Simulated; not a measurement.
# B2Sn2Sc6, PBE: a self-consistent calculation at fixed positions

Program: an electronic-structure code (development build), plane waves with its own PAW datasets. The cell is a slab in vacuum. It was generated, and needn't be a real material.

## Input

Lengths are in Å, energies in eV and positions fractional. Keys for the starting density, mixing and convergence are left out.

```yaml
crystal:
  lattice:
    - [4.620359, 0.0, 0.0]
    - [0.071201, -4.619293, 0.0]
    - [0.0, 0.0, 24.23622155]
  atoms:
    - { symbol: B, position: [0.481866, 0.495425, 0.35146421] }
    - { symbol: B, position: [0.483708, 0.551233, 0.54439104] }
    - { symbol: Sn, position: [0.992998, 0.006644, 0.44656491] }
    - { symbol: Sn, position: [0.998088, 0.052332, 0.64928527] }
    - { symbol: Sc, position: [0.999839, 0.535676, 0.35071474] }
    - { symbol: Sc, position: [0.006295, 0.494258, 0.54739885] }
    - { symbol: Sc, position: [0.480013, 0.496367, 0.44559487] }
    - { symbol: Sc, position: [0.468855, 0.555714, 0.63800348] }
    - { symbol: Sc, position: [0.516981, 0.005496, 0.35134057] }
    - { symbol: Sc, position: [0.493228, 0.038716, 0.54972665] }
kpoints:
  mp_grid: { grid: [4, 4, 1], shift: [0.5, 0.5, 0.0] }
magnetization:
  spin_polarized: false
scf:
  occupations: { method: fermi_dirac }
  lower_state_search: "off"
hamiltonian:
  pseudopotentials: { kind: paw }
  xc: pbe
efield:
  axis: 3
  dipole_correction: true
  amplitude: 0.291
basis:
  ecutwfc: 420
```

## Result

- Free energy: -25177.1803 eV per cell, -2517.7180 eV per atom (its zero depends on the PAW datasets)
- Energy extrapolated to zero smearing: -25177.0708 eV per cell
- Valence electrons: 100
- k-points at the start of the run: 8
- Spin: not polarised

Electrons near each atom are the smooth valence density's integral over a sphere (radii in Å: B 1.15, Sn 1.40, Sc 1.40). The spheres may overlap, only waves up to 11 Å⁻¹ are summed, and the values aren't ionic charges.

| Atom | Electrons |
|---|---|
| B 1 | 2.84 |
| B 2 | 2.96 |
| Sn 3 | 12.28 |
| Sn 4 | 12.21 |
| Sc 5 | 9.58 |
| Sc 6 | 9.62 |
| Sc 7 | 9.58 |
| Sc 8 | 9.47 |
| Sc 9 | 9.58 |
| Sc 10 | 9.61 |

Long-wave Fourier components of the smooth valence density, as its integral over the cell times exp(-iG·r), in electrons:

| h k l | d, Å | Re | Im |
|---|---|---|---|
| 0 0 1 | 24.236 | -76.9 | -1.35 |
| 0 0 2 | 12.118 | 25.6 | 1.09 |
| 0 0 3 | 8.079 | 16.0 | 0.35 |
| 0 0 4 | 6.059 | -24.2 | -1.19 |
| 0 0 5 | 4.847 | 5.69 | 0.50 |
| 1 0 0 | 4.620 | 0.63 | -2.43 |
| 0 1 0 | 4.619 | 0.33 | -1.43 |
| 1 0 1 | 4.538 | 1.71 | 5.06 |
| 1 0 -1 | 4.538 | -1.63 | -0.96 |
| 0 1 1 | 4.538 | 2.44 | 4.38 |
| 0 1 -1 | 4.538 | -1.87 | -1.49 |
| 1 0 2 | 4.317 | -3.28 | -2.76 |
| 1 0 -2 | 4.317 | 1.04 | 0.48 |
| 0 1 2 | 4.316 | -3.80 | -3.11 |

This state isn't known to be the ground state.
